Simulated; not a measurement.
# HoK3O8V2, r2SCAN: a self-consistent calculation at fixed positions

Program: an electronic-structure code (development build), plane waves with its own PAW datasets. The cell is strained, with displaced atoms. It was generated, and needn't be a real material.

## Input

Lengths are in Å, energies in eV and positions fractional. Keys for the starting density, mixing and convergence are left out.

```yaml
crystal:
  lattice:
    - [6.00615687, -0.03214738, -0.02085]
    - [-3.03091891, 5.18486101, 0.02917125]
    - [-0.02699576, 0.02802675, 7.76785978]
  atoms:
    - { symbol: Ho, position: [0.97756927, 0.9863566, 0.50573822] }
    - { symbol: K, position: [0.66861954, 0.3308772, 0.71092656] }
    - { symbol: K, position: [0.32009054, 0.64717461, 0.28177887] }
    - { symbol: O, position: [0.63704481, 0.3208566, 0.03488836] }
    - { symbol: O, position: [0.34107899, 0.68807591, 0.98170393] }
    - { symbol: V, position: [0.67887696, 0.33094928, 0.25448765] }
    - { symbol: V, position: [0.33279865, 0.66627658, 0.75920682] }
    - { symbol: K, position: [0.98420394, 0.98452006, 0.99789615] }
    - { symbol: O, position: [0.18699863, 0.35323009, 0.68282666] }
    - { symbol: O, position: [0.66850297, 0.83944111, 0.66052976] }
    - { symbol: O, position: [0.17935843, 0.82858313, 0.67620952] }
    - { symbol: O, position: [0.36799809, 0.21077376, 0.32039684] }
    - { symbol: O, position: [0.8027656, 0.63849328, 0.33910035] }
    - { symbol: O, position: [0.83070399, 0.17936146, 0.33244927] }
kpoints:
  mp_grid: { grid: [4, 4, 3], shift: [0.5, 0.0, 0.0] }
magnetization:
  spin_polarized: false
scf:
  occupations: { method: cold, width: 0.0295 }
hamiltonian:
  pseudopotentials: { kind: paw }
  xc: r2scan
basis:
  ecutwfc: 500
```

## Result

- Free energy: -26353.8039 eV per cell, -1882.4146 eV per atom (its zero depends on the PAW datasets)
- Energy extrapolated to zero smearing: -26353.8039 eV per cell
- Valence electrons: 122
- k-points at the start of the run: 24
- Spin: not polarised

Electrons near each atom are the smooth valence density's integral over a sphere (radii in Å: Ho 1.40, K 1.40, O 0.95, V 1.40). The spheres may overlap, only waves up to 11 Å⁻¹ are summed, and the values aren't ionic charges.

| Atom | Electrons |
|---|---|
| Ho 1 | 19.08 |
| K 2 | 7.85 |
| K 3 | 7.88 |
| O 4 | 5.67 |
| O 5 | 5.65 |
| V 6 | 14.82 |
| V 7 | 14.00 |
| K 8 | 7.78 |
| O 9 | 5.71 |
| O 10 | 5.73 |
| O 11 | 5.70 |
| O 12 | 5.72 |
| O 13 | 5.75 |
| O 14 | 5.79 |

Long-wave Fourier components of the smooth valence density, as the integral over the cell of the density times exp(-iG·r), in electrons:

| h k l | d, Å | Re | Im |
|---|---|---|---|
| 0 0 1 | 7.768 | -19.4 | 0.23 |
| 1 -1 0 | 5.217 | 5.39 | 1.46 |
| 1 0 0 | 5.169 | 3.71 | 3.59 |
| 0 1 0 | 5.168 | 4.00 | 0.64 |
| 1 -1 -1 | 4.350 | -0.12 | -1.39 |
| 0 1 1 | 4.317 | -31.8 | 3.23 |
| 1 -1 1 | 4.312 | -31.7 | 0.00 |
| 1 0 -1 | 4.308 | -33.3 | -6.11 |
| 1 0 1 | 4.299 | 1.25 | -3.37 |
| 0 1 -1 | 4.289 | 4.05 | -2.95 |
| 0 0 2 | 3.884 | -15.4 | -0.40 |
| 1 -1 -2 | 3.130 | 26.1 | 0.84 |
| 0 1 2 | 3.116 | 28.8 | 0.97 |
| 1 0 -2 | 3.108 | 25.1 | 4.10 |

This state isn't known to be the ground state. Spin polarisation was switched off, and a magnetic state may lie much lower.
